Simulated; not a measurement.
# Pb2CoZnO6, r2SCANh: a self-consistent calculation at fixed positions

Program: an electronic-structure code (development build), plane waves with its own PAW datasets. The cell is a known structure type with other elements put in, then strained and with its atoms displaced. It was generated, and needn't be a real material.

## Input

Lengths are in Å, energies in eV and positions fractional. Keys for the starting density, mixing and convergence are left out.

```yaml
crystal:
  lattice:
    - [-2.645119, 2.623126, 3.792329]
    - [2.649997, -2.72735, 3.869498]
    - [2.642688, 2.724918, -3.866048]
  atoms:
    - { symbol: Pb, position: [0.268377, 0.761803, 0.512533] }
    - { symbol: Pb, position: [0.749908, 0.262241, 0.508155] }
    - { symbol: Co, position: [0.999262, 0.007318, 0.003864] }
    - { symbol: Zn, position: [0.478247, 0.503062, 0.005185] }
    - { symbol: O, position: [0.253003, 0.263732, 0.510403] }
    - { symbol: O, position: [0.264641, 0.719505, 0.996755] }
    - { symbol: O, position: [0.734789, 0.75727, 0.490234] }
    - { symbol: O, position: [0.742238, 0.247634, 0.991893] }
    - { symbol: O, position: [0.234566, 0.230616, 0.982405] }
    - { symbol: O, position: [0.729283, 0.742879, 0.969707] }
kpoints:
  mp_grid: { grid: [3, 3, 3], shift: [0, 0, 0] }
magnetization:
  spin_polarized: false
scf:
  occupations: { method: fermi_dirac }
hamiltonian:
  pseudopotentials: { kind: paw }
  xc: r2scanh
basis:
  ecutwfc: 500
```

## Result

The hybrid ran on the mesh above. Its free energy and density were then corrected to a 4×4×5 mesh, by adding the change that an r2SCAN run showed between the two meshes.

- Free energy: -35696.3040 eV per cell, -3569.6304 eV per atom (its zero depends on the PAW datasets)
- Valence electrons: 93
- k-points at the start of the run: 14
- Spin: not polarised

Electrons near each atom are the smooth valence density's integral over a sphere (radii in Å: Pb 1.40, Co 1.39, Zn 1.40, O 0.95). The spheres may overlap, only waves up to 11 Å⁻¹ are summed, and the values aren't ionic charges.

| Atom | Electrons |
|---|---|
| Pb 1 | 11.70 |
| Pb 2 | 11.70 |
| Co 3 | 17.79 |
| Zn 4 | 13.74 |
| O 5 | 5.69 |
| O 6 | 5.81 |
| O 7 | 5.70 |
| O 8 | 5.66 |
| O 9 | 5.71 |
| O 10 | 5.65 |

Long-wave Fourier components of the smooth valence density, as its integral over the cell times exp(-iG·r), in electrons:

| h k l | d, Å | Re | Im |
|---|---|---|---|
| 0 1 -1 | 4.442 | 4.13 | -0.54 |
| 0 1 0 | 4.357 | 3.76 | -0.50 |
| 1 0 -1 | 4.352 | 5.14 | -1.22 |
| 1 0 0 | 4.329 | 1.97 | -1.22 |
| 1 1 -1 | 3.830 | 14.9 | 2.14 |
| 1 -1 0 | 3.763 | 15.0 | 4.40 |
| 0 0 1 | 3.760 | 14.9 | 2.40 |
| 0 2 -1 | 2.712 | 24.8 | -4.62 |
| 1 1 -2 | 2.708 | 24.5 | 2.64 |
| 1 -1 1 | 2.673 | 24.2 | 2.05 |
| 1 1 0 | 2.659 | 24.2 | -1.99 |
| 2 0 -1 | 2.658 | 23.8 | 2.78 |
| 1 -1 -1 | 2.646 | 24.0 | 2.86 |
| 1 2 -2 | 2.329 | 1.68 | -1.65 |

This state isn't known to be the ground state.
